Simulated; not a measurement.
# MoB2, r2SCAN with spin-orbit coupling: a self-consistent calculation at fixed positions

Program: an electronic-structure code (development build), plane waves with its own PAW datasets. The cell is strained, with displaced atoms. It was generated, and needn't be a real material.

## Input

Lengths are in Å, energies in eV and positions fractional. Keys for the starting density, mixing and convergence are left out.

```yaml
crystal:
  lattice:
    - [3.046898, -0.008292, 0.084104]
    - [-1.53063, 2.630585, 0.018571]
    - [0.085841, 0.071447, 3.169832]
  atoms:
    - { symbol: Mo, position: [0.997436, 0.998931, 0.02067], spin: 2, spin_axis: [0.02706, 0.02253, 0.99938] }
    - { symbol: B, position: [0.318183, 0.645585, 0.511302] }
    - { symbol: B, position: [0.668576, 0.312147, 0.505288] }
kpoints:
  mp_grid: { grid: [7, 7, 6], shift: [0.5, 0.5, 0.5] }
magnetization:
  noncollinear: true
  spin_orbit: true
scf:
  occupations: { method: gaussian, width: 0.0141 }
hamiltonian:
  pseudopotentials: { kind: paw_fr }
  xc: r2scan
basis:
  ecutwfc: 500
```

## Result

- Free energy: -5275.6084 eV per cell, -1758.5361 eV per atom (its zero depends on the PAW datasets)
- Energy extrapolated to zero smearing: -5275.6083 eV per cell
- Valence electrons: 20
- k-points at the start of the run: 294
- Spin: spinor wavefunctions
- Total spin moment of the cell: about (0.0, 0.0, 0.1) μB

Electrons near each atom are the smooth valence density's integral over a sphere (radii in Å: Mo 1.40, B 1.15). The spheres may overlap, only waves up to 11 Å⁻¹ are summed, and the values aren't ionic charges. The spin moments are the program's own, under a smooth weight round each atom that overlaps its neighbours', so an atom can show some of a neighbour's spin and they needn't add up to the total.

| Atom | Electrons | Spin moment (x, y, z), μB |
|---|---|---|
| Mo 1 | 13.19 | 0.00, 0.00, 0.08 |
| B 2 | 3.58 | 0.00, 0.00, 0.03 |
| B 3 | 3.58 | 0.00, 0.00, 0.03 |

Long-wave Fourier components of the smooth valence density, as the integral over the cell of the density times exp(-iG·r), in electrons:

| h k l | d, Å | Re | Im |
|---|---|---|---|
| 0 0 1 | 3.164 | 5.07 | -0.92 |
| 1 -1 0 | 2.641 | 5.41 | 0.20 |
| 1 0 0 | 2.624 | 5.59 | 0.06 |
| 0 1 0 | 2.624 | 5.48 | -0.12 |
| 1 0 1 | 2.094 | 5.29 | -0.55 |
| 0 1 1 | 2.067 | 5.17 | -0.52 |
| 1 -1 1 | 2.053 | 5.17 | -0.64 |
| 1 -1 -1 | 2.003 | 4.92 | 0.57 |
| 0 1 -1 | 1.976 | 4.68 | 0.67 |
| 1 0 -1 | 1.954 | 4.46 | 0.64 |
| 0 0 2 | 1.582 | 2.70 | -0.66 |
| 2 -1 0 | 1.522 | 2.36 | 0.04 |
| 1 -2 0 | 1.522 | 2.37 | -0.04 |
| 1 1 0 | 1.512 | 2.28 | 0.07 |

This state isn't known to be the ground state.
